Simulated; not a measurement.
# Rh4Pr2, a composed functional: a self-consistent calculation at fixed positions

Program: an electronic-structure code (development build), plane waves with its own PAW datasets. The cell is a known structure type with other elements put in, at an estimated volume. It was generated, and needn't be a real material.

## Input

Lengths are in Å, energies in eV and positions fractional. Keys for the starting density, mixing and convergence are left out.

```yaml
crystal:
  lattice:
    - [0.0, 3.741406, 3.741406]
    - [3.741406, 0.0, 3.741406]
    - [3.741406, 3.741406, 0.0]
  atoms:
    - { symbol: Rh, position: [0.625, 0.625, 0.625] }
    - { symbol: Rh, position: [0.125, 0.625, 0.625] }
    - { symbol: Rh, position: [0.625, 0.625, 0.125] }
    - { symbol: Rh, position: [0.625, 0.125, 0.625] }
    - { symbol: Pr, position: [0.0, 0.0, 0.0] }
    - { symbol: Pr, position: [0.25, 0.25, 0.25] }
kpoints:
  mp_grid: { grid: [4, 4, 4], shift: [0.0, 0.0, 0.0] }
magnetization:
  spin_polarized: false
scf:
  occupations: { method: fermi_dirac, width: 0.0193 }
  lower_state_search: standard
hamiltonian:
  pseudopotentials: { kind: paw }
  xc: { exchange: r2scan, correlation: pbesol }
basis:
  ecutwfc: 500
```

## Result

- Free energy: -39612.4898 eV per cell, -6602.0816 eV per atom (its zero depends on the PAW datasets)
- Energy extrapolated to zero smearing: -39612.4781 eV per cell
- Valence electrons: 94
- k-points at the start of the run: 8
- Spin: not polarised

Electrons near each atom are the smooth valence density's integral over a sphere (radii in Å: Rh 1.40, Pr 1.40). The spheres may overlap, only waves up to 11 Å⁻¹ are summed, and the values aren't ionic charges.

| Atom | Electrons |
|---|---|
| Rh 1 | 16.51 |
| Rh 2 | 16.51 |
| Rh 3 | 16.51 |
| Rh 4 | 16.51 |
| Pr 5 | 10.59 |
| Pr 6 | 10.59 |

Long-wave Fourier components of the smooth valence density, as its integral over the cell times exp(-iG·r), in electrons:

| h k l | d, Å | Re | Im |
|---|---|---|---|
| 0 0 1 | 4.320 | -10.8 | 10.8 |
| 0 1 0 | 4.320 | -10.8 | 10.8 |
| 1 0 0 | 4.320 | -10.8 | 10.8 |
| 1 1 1 | 4.320 | -10.8 | -10.8 |
| 0 1 -1 | 2.646 | 8.96 | 0.00 |
| 1 0 -1 | 2.646 | 8.96 | 0.00 |
| 1 1 2 | 2.646 | 8.96 | 0.00 |
| 1 2 1 | 2.646 | 8.96 | 0.00 |
| 1 -1 0 | 2.646 | 8.96 | 0.00 |
| 2 1 1 | 2.646 | 8.96 | 0.00 |
| 0 1 2 | 2.256 | 14.5 | 14.5 |
| 0 2 1 | 2.256 | 14.5 | 14.5 |
| 1 0 2 | 2.256 | 14.5 | 14.5 |
| 1 -1 1 | 2.256 | 14.5 | -14.5 |

This state isn't known to be the ground state.
